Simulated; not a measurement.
# Br2ZnS4, PBE: a self-consistent calculation at fixed positions

Program: an electronic-structure code (development build), plane waves with its own PAW datasets. The cell is a known structure type with other elements put in, at an estimated volume. It was generated, and needn't be a real material.

## Input

Lengths are in Å, energies in eV and positions fractional. Keys for the starting density, mixing and convergence are left out.

```yaml
crystal:
  lattice:
    - [0.0, 5.718357, 0.0]
    - [5.718357, 0.0, 0.0]
    - [2.859178, 2.859178, -5.716489]
  atoms:
    - { symbol: Br, position: [0.5, 0.5, 0.0] }
    - { symbol: Br, position: [0.75, 0.25, 0.5] }
    - { symbol: Zn, position: [0.0, 0.0, 0.0] }
    - { symbol: S, position: [0.375, 0.375, 0.75] }
    - { symbol: S, position: [0.625, 0.125, 0.25] }
    - { symbol: S, position: [0.875, 0.875, 0.75] }
    - { symbol: S, position: [0.125, 0.625, 0.25] }
kpoints:
  mp_grid: { grid: [4, 4, 3], shift: [0.0, 0.0, 0.5] }
magnetization:
  spin_polarized: false
scf:
  occupations: { method: fermi_dirac }
  lower_state_search: "off"
hamiltonian:
  pseudopotentials: { kind: paw }
  xc: pbe
basis:
  ecutwfc: 420
```

## Result

- Free energy: -12488.1233 eV per cell, -1784.0176 eV per atom (its zero depends on the PAW datasets)
- Energy extrapolated to zero smearing: -12488.0427 eV per cell
- Valence electrons: 50
- k-points at the start of the run: 26
- Spin: not polarised

Electrons near each atom are the smooth valence density's integral over a sphere (radii in Å: Br 1.40, Zn 1.40, S 1.32). The spheres may overlap, only waves up to 11 Å⁻¹ are summed, and the values aren't ionic charges.

| Atom | Electrons |
|---|---|
| Br 1 | 6.02 |
| Br 2 | 6.02 |
| Zn 3 | 11.12 |
| S 4 | 5.13 |
| S 5 | 5.13 |
| S 6 | 5.13 |
| S 7 | 5.13 |

Long-wave Fourier components of the smooth valence density, as its integral over the cell times exp(-iG·r), in electrons:

| h k l | d, Å | Re | Im |
|---|---|---|---|
| 0 0 1 | 5.716 | 10.6 | 0.00 |
| 0 1 0 | 5.114 | 5.36 | -4.90 |
| 0 1 1 | 5.114 | 5.36 | 4.90 |
| 1 0 0 | 5.114 | 5.36 | 4.90 |
| 1 0 1 | 5.114 | 5.36 | -4.90 |
| 1 -1 0 | 4.043 | 9.49 | 0.00 |
| 1 1 1 | 4.043 | 9.49 | 0.00 |
| 1 1 0 | 3.301 | 15.2 | 11.9 |
| 1 -1 1 | 3.301 | 15.2 | 11.9 |
| 1 -1 -1 | 3.301 | 15.2 | -11.9 |
| 1 1 2 | 3.301 | 15.2 | -11.9 |
| 0 1 -1 | 3.171 | 5.71 | 2.82 |
| 1 0 -1 | 3.171 | 5.71 | -2.82 |
| 0 1 2 | 3.171 | 5.71 | -2.82 |

This state isn't known to be the ground state.
